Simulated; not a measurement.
# UO2F2, HSE06: a self-consistent calculation at fixed positions

Program: an electronic-structure code (development build), plane waves with its own PAW datasets. The cell matches entry 9009152 of the Crystallography Open Database, at 1.000 times its volume per atom.

## Input

Lengths are in Å, energies in eV and positions fractional. Keys for the starting density, mixing and convergence are left out.

```yaml
crystal:
  lattice:
    - [2.103, 1.21417, 5.23067]
    - [-2.103, 1.21417, 5.23067]
    - [0.0, -2.42834, 5.23067]
  atoms:
    - { symbol: U, position: [0.0, 0.0, 0.0], spin: 2.0 }
    - { symbol: O, position: [0.122, 0.122, 0.122] }
    - { symbol: O, position: [0.878, 0.878, 0.878] }
    - { symbol: F, position: [0.294, 0.294, 0.294] }
    - { symbol: F, position: [0.706, 0.706, 0.706] }
kpoints:
  mp_grid: { grid: [3, 3, 3], shift: [0, 0, 0] }
magnetization:
  spin_polarized: true
scf:
  occupations: { method: gaussian, width: 0.2288 }
hamiltonian:
  pseudopotentials: { kind: paw }
  xc: hse06
basis:
  ecutwfc: 420
```

## Result

The hybrid ran on the mesh above. Its free energy and density were then corrected to a 5×5×5 mesh, by adding the change that a PBE run showed between the two meshes.

- Free energy: -16844.8317 eV per cell, -3368.9663 eV per atom (its zero depends on the PAW datasets)
- Valence electrons: 40
- k-points at the start of the run: 6
- Spin: collinear, with every site's spin moment under 0.01 μB

Electrons near each atom are the smooth valence density's integral over a sphere (radii in Å: U 1.40, O 0.95, F 0.96). The spheres may overlap, only waves up to 11 Å⁻¹ are summed, and the values aren't ionic charges.

| Atom | Electrons |
|---|---|
| U 1 | 11.20 |
| O 2 | 5.63 |
| O 3 | 5.63 |
| F 4 | 6.73 |
| F 5 | 6.73 |

Long-wave Fourier components of the smooth valence density, as the integral over the cell of the density times exp(-iG·r), in electrons:

| h k l | d, Å | Re | Im |
|---|---|---|---|
| 1 1 1 | 5.231 | 11.7 | 0.00 |
| 1 0 0 | 3.548 | 10.6 | 0.00 |
| 0 0 1 | 3.548 | 10.6 | 0.00 |
| 0 1 0 | 3.548 | 10.6 | 0.00 |
| 1 0 1 | 3.304 | -3.23 | 0.00 |
| 0 1 1 | 3.304 | -3.23 | 0.00 |
| 1 1 0 | 3.304 | -3.23 | 0.00 |
| 2 1 1 | 2.669 | 0.76 | 0.00 |
| 1 1 2 | 2.669 | 0.76 | 0.00 |
| 1 2 1 | 2.669 | 0.76 | 0.00 |
| 2 2 2 | 2.615 | 3.79 | 0.00 |
| 2 1 2 | 2.378 | -11.8 | 0.00 |
| 1 2 2 | 2.378 | -11.8 | 0.00 |
| 2 2 1 | 2.378 | -11.8 | 0.00 |

This state isn't known to be the ground state. An open f shell has many self-consistent states, and a run often ends in a higher one.
